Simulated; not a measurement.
# O8Se4, a composed functional: a self-consistent calculation at fixed positions

Program: an electronic-structure code (development build), plane waves with its own PAW datasets. The cell is a slab in vacuum. It was generated, and needn't be a real material.

## Input

Lengths are in Å, energies in eV and positions fractional. Keys for the starting density, mixing and convergence are left out.

```yaml
crystal:
  lattice:
    - [4.889938, 0.0, 0.0]
    - [-0.213049, 4.57366, 0.0]
    - [0.0, 0.0, 19.892577]
  atoms:
    - { symbol: O, position: [0.245879, 0.183704, 0.096943] }
    - { symbol: O, position: [0.759534, 0.874398, 0.275429] }
    - { symbol: O, position: [0.74777, 0.149343, 0.095387] }
    - { symbol: O, position: [0.221362, 0.864278, 0.278322] }
    - { symbol: O, position: [0.485274, 0.641014, 0.133881] }
    - { symbol: O, position: [0.484725, 0.411979, 0.324635] }
    - { symbol: O, position: [0.000944, 0.754637, 0.035167] }
    - { symbol: O, position: [0.022563, 0.278347, 0.214498] }
    - { symbol: Se, position: [0.502156, 0.255519, 0.15293] }
    - { symbol: Se, position: [0.497507, 0.779765, 0.3316] }
    - { symbol: Se, position: [0.993413, 0.148498, 0.291646] }
    - { symbol: Se, position: [0.995153, 0.880433, 0.10806] }
kpoints:
  mp_grid: { grid: [4, 4, 1], shift: [0.5, 0.0, 0.0] }
magnetization:
  spin_polarized: false
scf:
  occupations: { method: gaussian, width: 0.2558 }
  lower_state_search: "off"
hamiltonian:
  pseudopotentials: { kind: paw }
  xc: { exchange: r2scan, correlation: pbe }
basis:
  ecutwfc: 500
```

## Result

- Free energy: -26443.4842 eV per cell, -2203.6237 eV per atom (its zero depends on the PAW datasets)
- Energy extrapolated to zero smearing: -26443.4733 eV per cell
- Valence electrons: 112
- k-points at the start of the run: 8
- Spin: not polarised

Electrons near each atom are the smooth valence density's integral over a sphere (radii in Å: O 0.95, Se 1.40). The spheres may overlap, only waves up to 11 Å⁻¹ are summed, and the values aren't ionic charges.

| Atom | Electrons |
|---|---|
| O 1 | 5.86 |
| O 2 | 5.93 |
| O 3 | 5.85 |
| O 4 | 5.83 |
| O 5 | 5.61 |
| O 6 | 5.73 |
| O 7 | 5.84 |
| O 8 | 5.74 |
| Se 9 | 16.34 |
| Se 10 | 16.45 |
| Se 11 | 16.77 |
| Se 12 | 16.74 |

Long-wave Fourier components of the smooth valence density, as its integral over the cell times exp(-iG·r), in electrons:

| h k l | d, Å | Re | Im |
|---|---|---|---|
| 0 0 1 | 19.893 | 26.1 | -87.2 |
| 0 0 2 | 9.946 | -33.9 | -21.9 |
| 0 0 3 | 6.631 | 8.85 | -8.33 |
| 0 0 4 | 4.973 | -21.5 | -37.9 |
| 1 0 0 | 4.885 | 1.19 | -0.85 |
| 1 0 1 | 4.744 | 10.1 | 2.69 |
| 1 0 -1 | 4.744 | 11.7 | -2.31 |
| 0 1 0 | 4.574 | 22.7 | -1.73 |
| 0 1 1 | 4.457 | 1.77 | -22.0 |
| 0 1 -1 | 4.457 | 11.6 | 12.9 |
| 1 0 2 | 4.384 | 5.43 | -7.53 |
| 1 0 -2 | 4.384 | 5.11 | 8.84 |
| 0 1 2 | 4.155 | -19.5 | 3.49 |
| 0 1 -2 | 4.155 | 6.78 | 13.9 |

This state isn't known to be the ground state.
